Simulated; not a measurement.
# Nd2O6Li2, PBE +U: a self-consistent calculation at fixed positions

Program: an electronic-structure code (development build), plane waves with its own PAW datasets. The cell is a known structure type with other elements put in, at an estimated volume. It was generated, and needn't be a real material.

## Input

Lengths are in Å, energies in eV and positions fractional. Keys for the starting density, mixing and convergence are left out.

```yaml
crystal:
  lattice:
    - [2.75539851, 4.77248361, 0.0]
    - [-2.75539851, 4.77248361, 0.0]
    - [0.0, -3.18165574, 4.9471565]
  atoms:
    - { symbol: Nd, position: [0.9677, 0.9677, 0.9031], spin: 3.0 }
    - { symbol: Nd, position: [0.4677, 0.4677, 0.4031], spin: 3.0 }
    - { symbol: O, position: [0.8566, 0.6087, 0.7129], spin: 0.0 }
    - { symbol: O, position: [0.2476, 0.8566, 0.7129], spin: 0.0 }
    - { symbol: O, position: [0.6087, 0.2476, 0.7129], spin: 0.0 }
    - { symbol: O, position: [0.7476, 0.1087, 0.2129], spin: 0.0 }
    - { symbol: O, position: [0.1087, 0.3566, 0.2129], spin: 0.0 }
    - { symbol: O, position: [0.3566, 0.7476, 0.2129], spin: 0.0 }
    - { symbol: Li, position: [0.688, 0.688, 0.064], spin: 0.0 }
    - { symbol: Li, position: [0.188, 0.188, 0.564], spin: 0.0 }
kpoints:
  mp_grid: { grid: [4, 4, 4], shift: [0.0, 0.0, 0.5] }
magnetization:
  spin_polarized: true
scf:
  occupations: { method: fermi_dirac }
hamiltonian:
  pseudopotentials: { kind: paw }
  xc: pbe
  hubbard:
    projectors: all-electron-ortho-atomic
    sites: [{ species: Nd, l: f, u_eff: 7.03 }]
total_charge: -1
basis:
  ecutwfc: 420
```

## Result

- Free energy: -18468.5649 eV per cell, -1846.8565 eV per atom (its zero depends on the PAW datasets)
- Energy extrapolated to zero smearing: -18468.5227 eV per cell
- Valence electrons: 71
- k-points at the start of the run: 32 (the crystal's symmetry wasn't imposed)
- Spin: collinear
- Total spin moment of the cell: about 3.1 μB

Electrons near each atom are the smooth valence density's integral over a sphere (radii in Å: Nd 1.40, O 0.95, Li 1.40). The spheres may overlap, only waves up to 11 Å⁻¹ are summed, and the values aren't ionic charges. The spin moments are the program's own, from other spheres that don't overlap.

| Atom | Electrons | Spin moment, μB |
|---|---|---|
| Nd 1 | 12.29 | 2.41 |
| Nd 2 | 12.29 | 2.41 |
| O 3 | 5.71 | -0.31 |
| O 4 | 5.70 | -0.34 |
| O 5 | 5.70 | -0.34 |
| O 6 | 5.71 | -0.31 |
| O 7 | 5.70 | -0.34 |
| O 8 | 5.70 | -0.34 |
| Li 9 | 2.80 | 0.00 |
| Li 10 | 2.80 | 0.00 |

Long-wave Fourier components of the smooth valence density, as its integral over the cell times exp(-iG·r), in electrons:

| h k l | d, Å | Re | Im |
|---|---|---|---|
| 0 1 -1 | 4.014 | 17.6 | -3.50 |
| 1 0 -1 | 4.014 | 17.6 | -3.53 |
| 1 1 0 | 4.014 | 17.6 | 3.53 |
| 0 1 1 | 2.929 | 5.44 | 10.7 |
| 1 0 1 | 2.929 | 5.37 | 10.8 |
| 1 1 -2 | 2.929 | 5.37 | -10.8 |
| 1 -1 0 | 2.755 | 3.17 | 0.00 |
| 1 2 -1 | 2.755 | 3.17 | 0.00 |
| 2 1 -1 | 2.755 | 3.12 | 0.00 |
| 1 0 -2 | 2.521 | -0.03 | -0.05 |
| 1 1 1 | 2.521 | 0.03 | -0.05 |
| 0 0 2 | 2.474 | -15.0 | -3.63 |
| 1 -1 1 | 2.407 | 17.7 | 4.19 |
| 1 -1 -1 | 2.407 | -17.6 | 4.17 |

This state isn't known to be the ground state. An open f shell has many self-consistent states, and a run often ends in a higher one.
